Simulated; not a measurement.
# Ir4Nb4, PBE: a self-consistent calculation at fixed positions

Program: an electronic-structure code (development build), plane waves with its own PAW datasets. The cell is disordered. It was generated, and needn't be a real material.

## Input

Lengths are in Å, energies in eV and positions fractional. Keys for the starting density, mixing and convergence are left out.

```yaml
crystal:
  lattice:
    - [4.469333, -0.432615, -0.223203]
    - [-0.72569, 5.794006, -0.191172]
    - [-0.799647, -0.144606, 5.200119]
  atoms:
    - { symbol: Ir, position: [0.246529, 0.827134, 0.832064] }
    - { symbol: Ir, position: [0.732037, 0.992249, 0.143305] }
    - { symbol: Ir, position: [0.721961, 0.583012, 0.973801] }
    - { symbol: Ir, position: [0.78464, 0.446188, 0.405693] }
    - { symbol: Nb, position: [0.967735, 0.257926, 0.818941] }
    - { symbol: Nb, position: [0.696442, 0.833981, 0.588706] }
    - { symbol: Nb, position: [0.272532, 0.566023, 0.214623] }
    - { symbol: Nb, position: [0.311325, 0.100166, 0.366461] }
kpoints:
  mp_grid: { grid: [4, 3, 4], shift: [0.5, 0.0, 0.5] }
magnetization:
  spin_polarized: false
scf:
  occupations: { method: fermi_dirac }
  lower_state_search: "off"
hamiltonian:
  pseudopotentials: { kind: paw }
  xc: pbe
basis:
  ecutwfc: 420
```

## Result

- Free energy: -65947.0470 eV per cell, -8243.3809 eV per atom (its zero depends on the PAW datasets)
- Energy extrapolated to zero smearing: -65946.9222 eV per cell
- Valence electrons: 120
- k-points at the start of the run: 24
- Spin: not polarised

Electrons near each atom are the smooth valence density's integral over a sphere (radii in Å: Ir 1.40, Nb 1.40). The spheres may overlap, only waves up to 11 Å⁻¹ are summed, and the values aren't ionic charges.

| Atom | Electrons |
|---|---|
| Ir 1 | 16.29 |
| Ir 2 | 16.48 |
| Ir 3 | 16.51 |
| Ir 4 | 16.46 |
| Nb 5 | 11.61 |
| Nb 6 | 12.02 |
| Nb 7 | 11.95 |
| Nb 8 | 11.55 |

Long-wave Fourier components of the smooth valence density, as its integral over the cell times exp(-iG·r), in electrons:

| h k l | d, Å | Re | Im |
|---|---|---|---|
| 0 1 0 | 5.681 | -1.34 | 12.6 |
| 0 0 1 | 5.140 | 8.87 | -7.19 |
| 1 0 0 | 4.289 | 0.54 | 18.2 |
| 0 1 -1 | 3.989 | 8.03 | 4.73 |
| 1 -1 0 | 3.879 | -6.87 | 1.39 |
| 1 0 -1 | 3.701 | -1.88 | -8.25 |
| 0 1 1 | 3.656 | -9.18 | 13.2 |
| 1 -1 -1 | 3.313 | -1.42 | 10.1 |
| 1 1 0 | 3.098 | -2.75 | -17.6 |
| 1 0 1 | 2.996 | 6.49 | 7.83 |
| 1 1 -1 | 2.925 | -6.02 | -3.28 |
| 1 -1 1 | 2.917 | 1.34 | 5.51 |
| 0 2 0 | 2.841 | 13.0 | 1.89 |
| 1 -2 0 | 2.667 | -0.38 | 10.9 |

This state isn't known to be the ground state.
